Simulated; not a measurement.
# Ge2Co2Cl2, PBE: a self-consistent calculation at fixed positions

Program: an electronic-structure code (development build), plane waves with its own PAW datasets. The cell is a known structure type with other elements put in, then strained and with its atoms displaced. It was generated, and needn't be a real material.

## Input

Lengths are in Å, energies in eV and positions fractional. Keys for the starting density, mixing and convergence are left out.

```yaml
crystal:
  lattice:
    - [4.380489, 0.073818, 0.026041]
    - [-2.126316, 3.932716, -0.020989]
    - [0.032743, -0.011569, 5.840205]
  atoms:
    - { symbol: Ge, position: [0.327194, 0.692306, 0.763586] }
    - { symbol: Ge, position: [0.669994, 0.345951, 0.23427] }
    - { symbol: Co, position: [0.331156, 0.66817, 0.220148] }
    - { symbol: Co, position: [0.649263, 0.326261, 0.764069] }
    - { symbol: Cl, position: [0.020923, 0.002997, 0.987771] }
    - { symbol: Cl, position: [0.002606, 0.986727, 0.499986] }
kpoints:
  mp_grid: { grid: [5, 5, 3], shift: [0.5, 0.5, 0.0] }
magnetization:
  spin_polarized: false
scf:
  occupations: { method: fermi_dirac }
  lower_state_search: "off"
hamiltonian:
  pseudopotentials: { kind: paw }
  xc: pbe
basis:
  ecutwfc: 420
```

## Result

- Free energy: -20997.3192 eV per cell, -3499.5532 eV per atom (its zero depends on the PAW datasets)
- Energy extrapolated to zero smearing: -20997.1702 eV per cell
- Valence electrons: 76
- k-points at the start of the run: 38
- Spin: not polarised

Electrons near each atom are the smooth valence density's integral over a sphere (radii in Å: Ge 1.40, Co 1.39, Cl 1.28). The spheres may overlap, only waves up to 11 Å⁻¹ are summed, and the values aren't ionic charges.

| Atom | Electrons |
|---|---|
| Ge 1 | 12.74 |
| Ge 2 | 12.70 |
| Co 3 | 16.32 |
| Co 4 | 16.29 |
| Cl 5 | 6.21 |
| Cl 6 | 6.17 |

Long-wave Fourier components of the smooth valence density, as its integral over the cell times exp(-iG·r), in electrons:

| h k l | d, Å | Re | Im |
|---|---|---|---|
| 0 0 1 | 5.840 | 6.53 | 0.66 |
| 0 1 0 | 3.968 | -14.2 | 1.27 |
| 1 0 0 | 3.888 | -16.3 | -1.70 |
| 1 -1 0 | 3.781 | -16.4 | -3.06 |
| 0 1 -1 | 3.289 | -7.87 | -2.07 |
| 0 1 1 | 3.276 | 2.54 | 3.46 |
| 1 0 1 | 3.249 | -6.94 | -2.53 |
| 1 0 -1 | 3.224 | 1.26 | -0.52 |
| 1 -1 1 | 3.192 | 3.40 | -0.20 |
| 1 -1 -1 | 3.157 | -9.05 | 1.71 |
| 0 0 2 | 2.920 | -35.7 | -2.11 |
| 0 1 -2 | 2.357 | 19.3 | -1.92 |
| 0 1 2 | 2.347 | 24.3 | 1.76 |
| 1 0 2 | 2.344 | 20.9 | 1.25 |

This state isn't known to be the ground state.
